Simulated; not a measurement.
# IrPd2Si2, PBE: a self-consistent calculation at fixed positions

Program: an electronic-structure code (development build), plane waves with its own PAW datasets. The cell is a known structure type with other elements put in, then strained and with its atoms displaced. It was generated, and needn't be a real material.

## Input

Lengths are in Å, energies in eV and positions fractional. Keys for the starting density, mixing and convergence are left out.

```yaml
crystal:
  lattice:
    - [-0.078708, 3.957793, -0.025814]
    - [3.802767, -0.078708, 0.043823]
    - [1.808639, 1.970993, -4.597856]
  atoms:
    - { symbol: Ir, position: [0.010437, 0.005425, 0.987141] }
    - { symbol: Pd, position: [0.737002, 0.266104, 0.495088] }
    - { symbol: Pd, position: [0.268691, 0.753765, 0.49685] }
    - { symbol: Si, position: [0.382819, 0.363426, 0.235801] }
    - { symbol: Si, position: [0.609461, 0.593835, 0.761274] }
kpoints:
  mp_grid: { grid: [5, 5, 4], shift: [0.5, 0.5, 0.0] }
magnetization:
  spin_polarized: false
scf:
  occupations: { method: fermi_dirac }
  lower_state_search: "off"
hamiltonian:
  pseudopotentials: { kind: paw }
  xc: pbe
basis:
  ecutwfc: 420
```

## Result

- Free energy: -27152.0426 eV per cell, -5430.4085 eV per atom (its zero depends on the PAW datasets)
- Energy extrapolated to zero smearing: -27152.0003 eV per cell
- Valence electrons: 61
- k-points at the start of the run: 51
- Spin: not polarised

Electrons near each atom are the smooth valence density's integral over a sphere (radii in Å: Ir 1.40, Pd 1.40, Si 1.40). The spheres may overlap, only waves up to 11 Å⁻¹ are summed, and the values aren't ionic charges.

| Atom | Electrons |
|---|---|
| Ir 1 | 15.72 |
| Pd 2 | 17.99 |
| Pd 3 | 17.97 |
| Si 4 | 4.32 |
| Si 5 | 4.39 |

Long-wave Fourier components of the smooth valence density, as its integral over the cell times exp(-iG·r), in electrons:

| h k l | d, Å | Re | Im |
|---|---|---|---|
| 0 0 1 | 4.606 | -15.7 | 0.34 |
| 1 0 1 | 3.651 | 12.1 | 0.12 |
| 1 0 0 | 3.618 | 6.46 | -0.79 |
| 0 1 0 | 3.541 | 8.08 | -0.66 |
| 0 1 1 | 3.485 | 10.0 | 0.17 |
| 1 -1 0 | 2.797 | -10.8 | -1.48 |
| 1 1 1 | 2.687 | -10.8 | 1.28 |
| 1 0 2 | 2.440 | 6.28 | 0.72 |
| 1 -1 1 | 2.418 | 26.5 | 1.71 |
| 0 1 -1 | 2.415 | 9.00 | -0.89 |
| 1 0 -1 | 2.411 | 9.92 | -1.21 |
| 1 -1 -1 | 2.364 | 25.8 | -0.47 |
| 0 1 2 | 2.362 | 7.34 | 1.05 |
| 1 1 0 | 2.328 | 25.4 | -2.20 |

This state isn't known to be the ground state.
